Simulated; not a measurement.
# ErSe, r2SCAN: a self-consistent calculation at fixed positions

Program: an electronic-structure code (development build), plane waves with its own PAW datasets. The cell is disordered. It was generated, and needn't be a real material.

## Input

Lengths are in Å, energies in eV and positions fractional. Keys for the starting density, mixing and convergence are left out.

```yaml
crystal:
  lattice:
    - [3.68423, 0.022262, 0.223937]
    - [0.459545, 3.083523, 0.06138]
    - [-0.063284, 0.148784, 4.32839]
  atoms:
    - { symbol: Er, position: [0.307449, 0.380198, 0.381781] }
    - { symbol: Se, position: [0.764909, 0.798198, 0.936558] }
kpoints:
  mp_grid: { grid: [5, 6, 4], shift: [0.0, 0.0, 0.0] }
magnetization:
  spin_polarized: false
scf:
  occupations: { method: fermi_dirac }
  lower_state_search: standard
hamiltonian:
  pseudopotentials: { kind: paw }
  xc: r2scan
basis:
  ecutwfc: 500
```

## Result

- Free energy: -17577.5841 eV per cell, -8788.7920 eV per atom (its zero depends on the PAW datasets)
- Energy extrapolated to zero smearing: -17577.3980 eV per cell
- Valence electrons: 38
- k-points at the start of the run: 62
- Spin: not polarised

Electrons near each atom are the smooth valence density's integral over a sphere (radii in Å: Er 1.40, Se 1.40). The spheres may overlap, only waves up to 11 Å⁻¹ are summed, and the values aren't ionic charges.

| Atom | Electrons |
|---|---|
| Er 1 | 20.04 |
| Se 2 | 15.11 |

Long-wave Fourier components of the smooth valence density, as its integral over the cell times exp(-iG·r), in electrons:

| h k l | d, Å | Re | Im |
|---|---|---|---|
| 0 0 1 | 4.322 | -0.70 | -6.76 |
| 1 0 0 | 3.644 | -4.63 | -3.05 |
| 0 1 0 | 3.078 | -7.48 | 0.57 |
| 1 0 1 | 2.841 | -8.41 | 23.2 |
| 1 0 -1 | 2.734 | 17.1 | 15.2 |
| 0 1 1 | 2.562 | 0.06 | 22.7 |
| 1 1 0 | 2.550 | -13.9 | 15.8 |
| 0 1 -1 | 2.455 | 18.6 | 7.29 |
| 1 1 1 | 2.261 | 1.92 | -5.00 |
| 1 -1 0 | 2.193 | 18.5 | 6.77 |
| 0 0 2 | 2.161 | 6.80 | 17.2 |
| 1 1 -1 | 2.137 | -9.56 | -4.57 |
| 1 -1 -1 | 1.962 | -2.29 | 1.39 |
| 1 -1 1 | 1.949 | 2.51 | -5.07 |

This state isn't known to be the ground state.
